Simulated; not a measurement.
# SrRhO3, HSE06: a self-consistent calculation at fixed positions

Program: an electronic-structure code (development build), plane waves with its own PAW datasets. The cell is a known structure type with other elements put in, at an estimated volume. It was generated, and needn't be a real material.

## Input

Lengths are in Å, energies in eV and positions fractional. Keys for the starting density, mixing and convergence are left out.

```yaml
crystal:
  lattice:
    - [3.931343, 0.0, 0.0]
    - [0.0, 3.931343, 0.0]
    - [0.0, 0.0, 3.931343]
  atoms:
    - { symbol: Sr, position: [0.0, 0.0, 0.0] }
    - { symbol: Rh, position: [0.5, 0.5, 0.5] }
    - { symbol: O, position: [0.5, 0.5, 0.0] }
    - { symbol: O, position: [0.0, 0.5, 0.5] }
    - { symbol: O, position: [0.5, 0.0, 0.5] }
kpoints:
  mp_grid: { grid: [3, 3, 3], shift: [0, 0, 0] }
magnetization:
  spin_polarized: false
scf:
  occupations: { method: fermi_dirac }
hamiltonian:
  pseudopotentials: { kind: paw }
  xc: hse06
basis:
  ecutwfc: 420
```

## Result

The hybrid ran on the mesh above. Its free energy and density were then corrected to a 5×5×5 mesh, by adding the change that a PBE run showed between the two meshes.

- Free energy: -11652.8194 eV per cell, -2330.5639 eV per atom (its zero depends on the PAW datasets)
- Valence electrons: 45
- k-points at the start of the run: 4
- Spin: not polarised

Electrons near each atom are the smooth valence density's integral over a sphere (radii in Å: Sr 1.40, Rh 1.40, O 0.95). The spheres may overlap, only waves up to 11 Å⁻¹ are summed, and the values aren't ionic charges.

| Atom | Electrons |
|---|---|
| Sr 1 | 7.99 |
| Rh 2 | 16.90 |
| O 3 | 5.74 |
| O 4 | 5.74 |
| O 5 | 5.74 |

Long-wave Fourier components of the smooth valence density, as the integral over the cell of the density times exp(-iG·r), in electrons:

| h k l | d, Å | Re | Im |
|---|---|---|---|
| 0 0 1 | 3.931 | -11.5 | 0.00 |
| 0 1 0 | 3.931 | -11.5 | 0.00 |
| 1 0 0 | 3.931 | -11.5 | 0.00 |
| 0 1 1 | 2.780 | 9.65 | 0.00 |
| 0 1 -1 | 2.780 | 9.65 | 0.00 |
| 1 0 1 | 2.780 | 9.65 | 0.00 |
| 1 0 -1 | 2.780 | 9.65 | 0.00 |
| 1 1 0 | 2.780 | 9.65 | 0.00 |
| 1 -1 0 | 2.780 | 9.65 | 0.00 |
| 1 1 1 | 2.270 | 5.77 | 0.00 |
| 1 1 -1 | 2.270 | 5.77 | 0.00 |
| 1 -1 1 | 2.270 | 5.77 | 0.00 |
| 1 -1 -1 | 2.270 | 5.77 | 0.00 |
| 0 0 2 | 1.966 | 17.4 | 0.00 |

This state isn't known to be the ground state.
